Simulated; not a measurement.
# Mo2Pb, PBE with spin-orbit coupling: a self-consistent calculation at fixed positions

Program: an electronic-structure code (development build), plane waves with its own PAW datasets. The cell is a known structure type with other elements put in, then strained and with its atoms displaced. It was generated, and needn't be a real material.

## Input

Lengths are in Å, energies in eV and positions fractional. Keys for the starting density, mixing and convergence are left out.

```yaml
crystal:
  lattice:
    - [-0.006564, 3.146574, 3.152138]
    - [3.152936, -0.007265, 3.152838]
    - [3.15062, 3.144958, -0.004949]
  atoms:
    - { symbol: Mo, position: [0.241352, 0.249593, 0.253086] }
    - { symbol: Mo, position: [0.760548, 0.727224, 0.767931] }
    - { symbol: Pb, position: [0.002471, 0.013231, 0.984661] }
kpoints:
  mp_grid: { grid: [5, 5, 5], shift: [0.0, 0.5, 0.0] }
magnetization:
  noncollinear: true
  spin_orbit: true
scf:
  occupations: { method: fermi_dirac }
hamiltonian:
  pseudopotentials: { kind: paw_fr }
  xc: pbe
basis:
  ecutwfc: 420
```

## Result

- Free energy: -21854.7404 eV per cell, -7284.9135 eV per atom (its zero depends on the PAW datasets)
- Energy extrapolated to zero smearing: -21854.6513 eV per cell
- Valence electrons: 42
- k-points at the start of the run: 63
- Spin: spinor wavefunctions, with every site's spin moment under 0.01 μB

Electrons near each atom are the smooth valence density's integral over a sphere (radii in Å: Mo 1.40, Pb 1.40). The spheres may overlap, only waves up to 11 Å⁻¹ are summed, and the values aren't ionic charges.

| Atom | Electrons |
|---|---|
| Mo 1 | 12.54 |
| Mo 2 | 12.55 |
| Pb 3 | 12.65 |

Long-wave Fourier components of the smooth valence density, as its integral over the cell times exp(-iG·r), in electrons:

| h k l | d, Å | Re | Im |
|---|---|---|---|
| 0 1 0 | 3.645 | 7.58 | -0.84 |
| 1 0 0 | 3.644 | 10.1 | -0.14 |
| 0 0 1 | 3.641 | 9.75 | 0.81 |
| 1 1 1 | 3.634 | 8.21 | -0.02 |
| 0 1 1 | 3.155 | -8.24 | 0.00 |
| 1 1 0 | 3.155 | -8.24 | -1.87 |
| 1 0 1 | 3.149 | -8.12 | 1.80 |
| 1 0 -1 | 2.232 | 15.5 | 0.06 |
| 1 -1 0 | 2.232 | 15.4 | -0.47 |
| 0 1 -1 | 2.231 | 15.3 | 0.53 |
| 1 2 1 | 2.229 | 15.5 | 0.34 |
| 2 1 1 | 2.227 | 15.5 | -0.14 |
| 1 1 2 | 2.226 | 15.4 | -0.20 |
| 1 -1 -1 | 1.904 | 3.09 | -0.10 |

This state isn't known to be the ground state.
